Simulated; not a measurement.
# Sn8Bi4, revPBE: a self-consistent calculation at fixed positions

Program: an electronic-structure code (development build), plane waves with its own PAW datasets. The cell is a known structure type with other elements put in, at an estimated volume. It was generated, and needn't be a real material.

## Input

Lengths are in Å, energies in eV and positions fractional. Keys for the starting density, mixing and convergence are left out.

```yaml
crystal:
  lattice:
    - [7.599789, 0.0, 0.0]
    - [0.0, 4.134774, 0.0]
    - [0.0, 0.0, 10.282419]
  atoms:
    - { symbol: Sn, position: [0.865, 0.25, 0.0407] }
    - { symbol: Sn, position: [0.635, 0.75, 0.5407] }
    - { symbol: Sn, position: [0.365, 0.25, 0.4593] }
    - { symbol: Sn, position: [0.135, 0.75, 0.9593] }
    - { symbol: Bi, position: [0.2498, 0.25, 0.1716] }
    - { symbol: Bi, position: [0.2502, 0.75, 0.6716] }
    - { symbol: Bi, position: [0.7498, 0.25, 0.3284] }
    - { symbol: Bi, position: [0.7502, 0.75, 0.8284] }
    - { symbol: Sn, position: [0.9369, 0.25, 0.6319] }
    - { symbol: Sn, position: [0.5631, 0.75, 0.1319] }
    - { symbol: Sn, position: [0.4369, 0.25, 0.8681] }
    - { symbol: Sn, position: [0.0631, 0.75, 0.3681] }
kpoints:
  mp_grid: { grid: [3, 4, 2], shift: [0.5, 0.0, 0.5] }
magnetization:
  spin_polarized: false
scf:
  occupations: { method: fermi_dirac }
  lower_state_search: "off"
hamiltonian:
  pseudopotentials: { kind: paw }
  xc: revpbe
basis:
  ecutwfc: 420
```

## Result

- Free energy: -97869.9072 eV per cell, -8155.8256 eV per atom (its zero depends on the PAW datasets)
- Energy extrapolated to zero smearing: -97869.8059 eV per cell
- Valence electrons: 172
- k-points at the start of the run: 6
- Spin: not polarised

Electrons near each atom are the smooth valence density's integral over a sphere (radii in Å: Sn 1.40, Bi 1.40). The spheres may overlap, only waves up to 11 Å⁻¹ are summed, and the values aren't ionic charges.

| Atom | Electrons |
|---|---|
| Sn 1 | 12.24 |
| Sn 2 | 12.24 |
| Sn 3 | 12.24 |
| Sn 4 | 12.24 |
| Bi 5 | 12.88 |
| Bi 6 | 12.88 |
| Bi 7 | 12.88 |
| Bi 8 | 12.88 |
| Sn 9 | 12.15 |
| Sn 10 | 12.15 |
| Sn 11 | 12.15 |
| Sn 12 | 12.15 |

Long-wave Fourier components of the smooth valence density, as its integral over the cell times exp(-iG·r), in electrons:

| h k l | d, Å | Re | Im |
|---|---|---|---|
| 1 0 1 | 6.112 | 0.83 | 0.00 |
| 1 0 -1 | 6.112 | 0.83 | 0.00 |
| 0 0 2 | 5.141 | 9.57 | 0.00 |
| 1 0 2 | 4.258 | -4.17 | 0.00 |
| 1 0 -2 | 4.258 | 4.17 | 0.00 |
| 0 1 1 | 3.836 | -15.9 | 0.00 |
| 0 1 -1 | 3.836 | 15.9 | 0.00 |
| 2 0 0 | 3.800 | -16.8 | 0.00 |
| 2 0 1 | 3.564 | -10.3 | 0.00 |
| 2 0 -1 | 3.564 | 10.3 | 0.00 |
| 1 1 1 | 3.425 | -0.19 | 0.00 |
| 1 1 -1 | 3.425 | -0.19 | 0.00 |
| 1 -1 1 | 3.425 | 0.19 | 0.00 |
| 1 -1 -1 | 3.425 | 0.19 | 0.00 |

This state isn't known to be the ground state.
